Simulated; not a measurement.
# Na4Cd8, a composed functional: a self-consistent calculation at fixed positions

Program: an electronic-structure code (development build), plane waves with its own PAW datasets. The cell is a known structure type with other elements put in, at an estimated volume, with no exact symmetry. It was generated, and needn't be a real material.

## Input

Lengths are in Å, energies in eV and positions fractional. Keys for the starting density, mixing and convergence are left out.

```yaml
crystal:
  lattice:
    - [5.5880857, -0.03489073, 0.01418582]
    - [-2.82425908, 4.80647258, 0.14062014]
    - [0.02357403, 0.28345417, 9.55714752]
  atoms:
    - { symbol: Na, position: [0.320492, 0.6668, 0.568602] }
    - { symbol: Na, position: [0.692725, 0.330764, 0.064024] }
    - { symbol: Na, position: [0.32149, 0.669777, 0.922583] }
    - { symbol: Na, position: [0.673283, 0.353741, 0.427213] }
    - { symbol: Cd, position: [0.012177, 0.005364, 0.49798] }
    - { symbol: Cd, position: [0.990097, 0.012084, 0.99372] }
    - { symbol: Cd, position: [0.170304, 0.357868, 0.273353] }
    - { symbol: Cd, position: [0.809099, 0.15042, 0.740703] }
    - { symbol: Cd, position: [0.663251, 0.826448, 0.248081] }
    - { symbol: Cd, position: [0.83072, 0.661042, 0.749028] }
    - { symbol: Cd, position: [0.179865, 0.825916, 0.239867] }
    - { symbol: Cd, position: [0.354561, 0.190335, 0.763275] }
kpoints:
  mp_grid: { grid: [4, 4, 2], shift: [0.0, 0.5, 0.0] }
magnetization:
  spin_polarized: false
scf:
  occupations: { method: fermi_dirac }
  lower_state_search: "off"
hamiltonian:
  pseudopotentials: { kind: paw }
  xc:
    exchange: { pbe: { weight: 1.0, kappa: 0.961, mu: 0.1754 } }
    correlation: lda
basis:
  ecutwfc: 420
```

## Result

- Free energy: -72171.3467 eV per cell, -6014.2789 eV per atom (its zero depends on the PAW datasets)
- Energy extrapolated to zero smearing: -72171.2714 eV per cell
- Valence electrons: 196
- k-points at the start of the run: 16
- Spin: not polarised

Electrons near each atom are the smooth valence density's integral over a sphere (radii in Å: Na 1.40, Cd 1.40). The spheres may overlap, only waves up to 11 Å⁻¹ are summed, and the values aren't ionic charges.

| Atom | Electrons |
|---|---|
| Na 1 | 8.32 |
| Na 2 | 8.32 |
| Na 3 | 8.33 |
| Na 4 | 8.33 |
| Cd 5 | 18.89 |
| Cd 6 | 18.87 |
| Cd 7 | 18.97 |
| Cd 8 | 18.94 |
| Cd 9 | 18.93 |
| Cd 10 | 18.94 |
| Cd 11 | 18.93 |
| Cd 12 | 18.95 |

Long-wave Fourier components of the smooth valence density, as its integral over the cell times exp(-iG·r), in electrons:

| h k l | d, Å | Re | Im |
|---|---|---|---|
| 0 0 1 | 9.544 | -1.01 | 1.11 |
| 1 -1 0 | 4.852 | 29.1 | 2.90 |
| 1 0 0 | 4.798 | 31.2 | 1.38 |
| 0 1 0 | 4.782 | 29.7 | 0.46 |
| 0 0 2 | 4.772 | -46.8 | 5.79 |
| 0 1 1 | 4.383 | 22.9 | 3.48 |
| 1 -1 -1 | 4.371 | -21.7 | -3.73 |
| 1 0 1 | 4.349 | -21.1 | 0.01 |
| 1 -1 1 | 4.280 | 17.5 | 1.41 |
| 1 0 -1 | 4.228 | 18.3 | 4.38 |
| 0 1 -1 | 4.176 | -16.6 | -1.64 |
| 0 1 2 | 3.485 | 15.6 | -7.31 |
| 1 -1 -2 | 3.447 | 9.67 | -6.96 |
| 1 0 2 | 3.445 | 19.2 | -1.85 |

This state isn't known to be the ground state.
